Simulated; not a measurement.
# PdBe4Tl2, PBE: a self-consistent calculation at fixed positions

Program: an electronic-structure code (development build), plane waves with its own PAW datasets. The cell is a known structure type with other elements put in, then strained and with its atoms displaced. It was generated, and needn't be a real material.

## Input

Lengths are in Å, energies in eV and positions fractional. Keys for the starting density, mixing and convergence are left out.

```yaml
crystal:
  lattice:
    - [5.921926, 0.052687, -0.025288]
    - [0.052687, 5.896997, 0.079016]
    - [-0.015117, 0.047235, 3.526122]
  atoms:
    - { symbol: Pd, position: [0.995495, 0.987261, 0.998559] }
    - { symbol: Be, position: [0.2357, 0.229068, 0.987708] }
    - { symbol: Be, position: [0.763774, 0.234105, 0.992076] }
    - { symbol: Be, position: [0.763529, 0.778294, 0.02755] }
    - { symbol: Be, position: [0.225782, 0.758519, 0.028778] }
    - { symbol: Tl, position: [0.011183, 0.495735, 0.510464] }
    - { symbol: Tl, position: [0.493711, 0.996816, 0.510146] }
kpoints:
  mp_grid: { grid: [3, 3, 5], shift: [0.0, 0.5, 0.0] }
magnetization:
  spin_polarized: false
scf:
  occupations: { method: fermi_dirac }
  lower_state_search: "off"
hamiltonian:
  pseudopotentials: { kind: paw }
  xc: pbe
basis:
  ecutwfc: 420
```

## Result

- Free energy: -30225.0845 eV per cell, -4317.8692 eV per atom (its zero depends on the PAW datasets)
- Energy extrapolated to zero smearing: -30225.0267 eV per cell
- Valence electrons: 52
- k-points at the start of the run: 23
- Spin: not polarised

Electrons near each atom are the smooth valence density's integral over a sphere (radii in Å: Pd 1.40, Be 1.31, Tl 1.40). The spheres may overlap, only waves up to 11 Å⁻¹ are summed, and the values aren't ionic charges.

| Atom | Electrons |
|---|---|
| Pd 1 | 17.93 |
| Be 2 | 1.96 |
| Be 3 | 1.99 |
| Be 4 | 2.44 |
| Be 5 | 2.30 |
| Tl 6 | 11.38 |
| Tl 7 | 11.40 |

Long-wave Fourier components of the smooth valence density, as its integral over the cell times exp(-iG·r), in electrons:

| h k l | d, Å | Re | Im |
|---|---|---|---|
| 1 0 0 | 5.921 | 16.5 | -0.72 |
| 0 1 0 | 5.895 | 16.6 | 1.21 |
| 1 1 0 | 4.216 | -4.01 | 1.58 |
| 1 -1 0 | 4.140 | -3.82 | 0.00 |
| 0 0 1 | 3.525 | -0.12 | 0.99 |
| 0 1 1 | 3.062 | 12.4 | 1.07 |
| 1 0 -1 | 3.041 | 12.1 | 1.01 |
| 1 0 1 | 3.017 | 12.1 | 1.18 |
| 0 1 -1 | 2.990 | 11.7 | 0.93 |
| 2 0 0 | 2.961 | 23.2 | 0.18 |
| 0 2 0 | 2.947 | 23.2 | 2.50 |
| 1 1 1 | 2.721 | 22.9 | 0.62 |
| 1 -1 -1 | 2.718 | 22.9 | -0.32 |
| 1 1 -1 | 2.687 | 22.5 | 2.04 |

This state isn't known to be the ground state.
